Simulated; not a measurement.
# Os4Ga2, a composed functional: a self-consistent calculation at fixed positions

Program: an electronic-structure code (development build), plane waves with its own PAW datasets. The cell is a known structure type with other elements put in, at an estimated volume. It was generated, and needn't be a real material.

## Input

Lengths are in Å, energies in eV and positions fractional. Keys for the starting density, mixing and convergence are left out.

```yaml
crystal:
  lattice:
    - [0.0, 3.53778, 3.53778]
    - [3.53778, 0.0, 3.53778]
    - [3.53778, 3.53778, 0.0]
  atoms:
    - { symbol: Os, position: [0.625, 0.625, 0.625] }
    - { symbol: Os, position: [0.125, 0.625, 0.625] }
    - { symbol: Os, position: [0.625, 0.625, 0.125] }
    - { symbol: Os, position: [0.625, 0.125, 0.625] }
    - { symbol: Ga, position: [0.0, 0.0, 0.0] }
    - { symbol: Ga, position: [0.25, 0.25, 0.25] }
kpoints:
  mp_grid: { grid: [3, 3, 3], shift: [0, 0, 0] }
magnetization:
  spin_polarized: false
scf:
  occupations: { method: fermi_dirac }
hamiltonian:
  pseudopotentials: { kind: paw }
  xc:
    exchange: pbe
    correlation: pbe
    exx: { coeff: 0.438, omega: 0.181 }
basis:
  ecutwfc: 420
```

## Result

The hybrid ran on the mesh above. Its free energy and density were then corrected to a 5×5×5 mesh, by adding the change that a PBE run showed between the two meshes.

- Free energy: -53110.0566 eV per cell, -8851.6761 eV per atom (its zero depends on the PAW datasets)
- Valence electrons: 90
- k-points at the start of the run: 4
- Spin: not polarised

Electrons near each atom are the smooth valence density's integral over a sphere (radii in Å: Os 1.40, Ga 1.40). The spheres may overlap, only waves up to 11 Å⁻¹ are summed, and the values aren't ionic charges.

| Atom | Electrons |
|---|---|
| Os 1 | 15.40 |
| Os 2 | 15.40 |
| Os 3 | 15.40 |
| Os 4 | 15.40 |
| Ga 5 | 11.90 |
| Ga 6 | 11.90 |

Long-wave Fourier components of the smooth valence density, as its integral over the cell times exp(-iG·r), in electrons:

| h k l | d, Å | Re | Im |
|---|---|---|---|
| 0 1 0 | 4.085 | -6.07 | 6.07 |
| 1 0 0 | 4.085 | -6.07 | 6.07 |
| 1 1 1 | 4.085 | -6.07 | -6.07 |
| 0 0 1 | 4.085 | -6.07 | 6.07 |
| 0 1 -1 | 2.502 | 16.1 | 0.00 |
| 1 0 -1 | 2.502 | 16.1 | 0.00 |
| 1 1 2 | 2.502 | 16.1 | 0.00 |
| 1 2 1 | 2.502 | 16.1 | 0.00 |
| 1 -1 0 | 2.502 | 16.1 | 0.00 |
| 2 1 1 | 2.502 | 16.1 | 0.00 |
| 1 2 2 | 2.133 | 15.3 | -15.3 |
| 2 1 2 | 2.133 | 15.3 | -15.3 |
| 0 1 2 | 2.133 | 15.3 | 15.3 |
| 0 2 1 | 2.133 | 15.3 | 15.3 |

This state isn't known to be the ground state.
